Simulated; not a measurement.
# S8Cu4Cd2Ge2, PBE: a self-consistent calculation at fixed positions

Program: an electronic-structure code (development build), plane waves with its own PAW datasets. The cell is disordered. It was generated, and needn't be a real material.

## Input

Lengths are in Å, energies in eV and positions fractional. Keys for the starting density, mixing and convergence are left out.

```yaml
crystal:
  lattice:
    - [8.749908, 2.423316, 0.78822]
    - [-0.547639, 5.534884, 0.01065]
    - [1.283276, -1.680777, 6.543873]
  atoms:
    - { symbol: S, position: [0.866397, 0.43709, 0.534367] }
    - { symbol: S, position: [0.36918, 0.613672, 0.185654] }
    - { symbol: S, position: [0.399873, 0.151729, 0.696627] }
    - { symbol: S, position: [0.55334, 0.855754, 0.338463] }
    - { symbol: S, position: [0.13479, 0.967473, 0.238794] }
    - { symbol: S, position: [0.665715, 0.863088, 0.650004] }
    - { symbol: Cu, position: [0.106206, 0.443281, 0.185622] }
    - { symbol: Cu, position: [0.60794, 0.503417, 0.842804] }
    - { symbol: Cu, position: [0.89303, 0.093779, 0.756588] }
    - { symbol: Cu, position: [0.829976, 0.985639, 0.290793] }
    - { symbol: S, position: [0.26615, 0.782326, 0.624959] }
    - { symbol: S, position: [0.065497, 0.71163, 0.90833] }
    - { symbol: Cd, position: [0.536654, 0.392349, 0.424135] }
    - { symbol: Cd, position: [0.415372, 0.075829, 0.077363] }
    - { symbol: Ge, position: [0.799841, 0.472248, 0.151969] }
    - { symbol: Ge, position: [0.175172, 0.335868, 0.544407] }
kpoints:
  mp_grid: { grid: [2, 4, 3], shift: [0.5, 0.0, 0.0] }
magnetization:
  spin_polarized: false
scf:
  occupations: { method: fermi_dirac }
  lower_state_search: "off"
hamiltonian:
  pseudopotentials: { kind: paw }
  xc: pbe
basis:
  ecutwfc: 420
```

## Result

- Free energy: -58808.1119 eV per cell, -3675.5070 eV per atom (its zero depends on the PAW datasets)
- Energy extrapolated to zero smearing: -58807.9793 eV per cell
- Valence electrons: 192
- k-points at the start of the run: 12
- Spin: not polarised

Electrons near each atom are the smooth valence density's integral over a sphere (radii in Å: S 1.32, Cu 1.40, Cd 1.40, Ge 1.40). The spheres may overlap, only waves up to 11 Å⁻¹ are summed, and the values aren't ionic charges.

| Atom | Electrons |
|---|---|
| S 1 | 5.06 |
| S 2 | 5.16 |
| S 3 | 5.19 |
| S 4 | 5.21 |
| S 5 | 5.12 |
| S 6 | 5.09 |
| Cu 7 | 18.09 |
| Cu 8 | 18.05 |
| Cu 9 | 17.96 |
| Cu 10 | 18.07 |
| S 11 | 5.09 |
| S 12 | 5.03 |
| Cd 13 | 18.66 |
| Cd 14 | 18.62 |
| Ge 15 | 12.56 |
| Ge 16 | 12.58 |

Long-wave Fourier components of the smooth valence density, as the integral over the cell of the density times exp(-iG·r), in electrons:

| h k l | d, Å | Re | Im |
|---|---|---|---|
| 1 0 0 | 8.688 | -5.64 | 14.8 |
| 0 0 1 | 6.425 | -0.96 | -22.2 |
| 1 0 1 | 5.933 | -7.45 | -5.72 |
| 0 1 0 | 5.222 | -13.1 | -30.4 |
| 1 1 0 | 5.024 | 4.77 | 3.24 |
| 0 1 -1 | 4.833 | 2.36 | 3.50 |
| 1 0 -1 | 4.636 | 6.54 | 3.42 |
| 2 0 0 | 4.344 | 8.62 | 2.03 |
| 1 1 -1 | 4.271 | -25.3 | -39.7 |
| 1 -1 1 | 4.178 | -16.8 | -5.11 |
| 2 0 1 | 4.114 | 9.53 | 13.1 |
| 1 -1 0 | 4.075 | 13.0 | 5.53 |
| 2 1 0 | 3.805 | 1.61 | 51.3 |
| 1 1 1 | 3.705 | 3.08 | 12.0 |

This state isn't known to be the ground state.
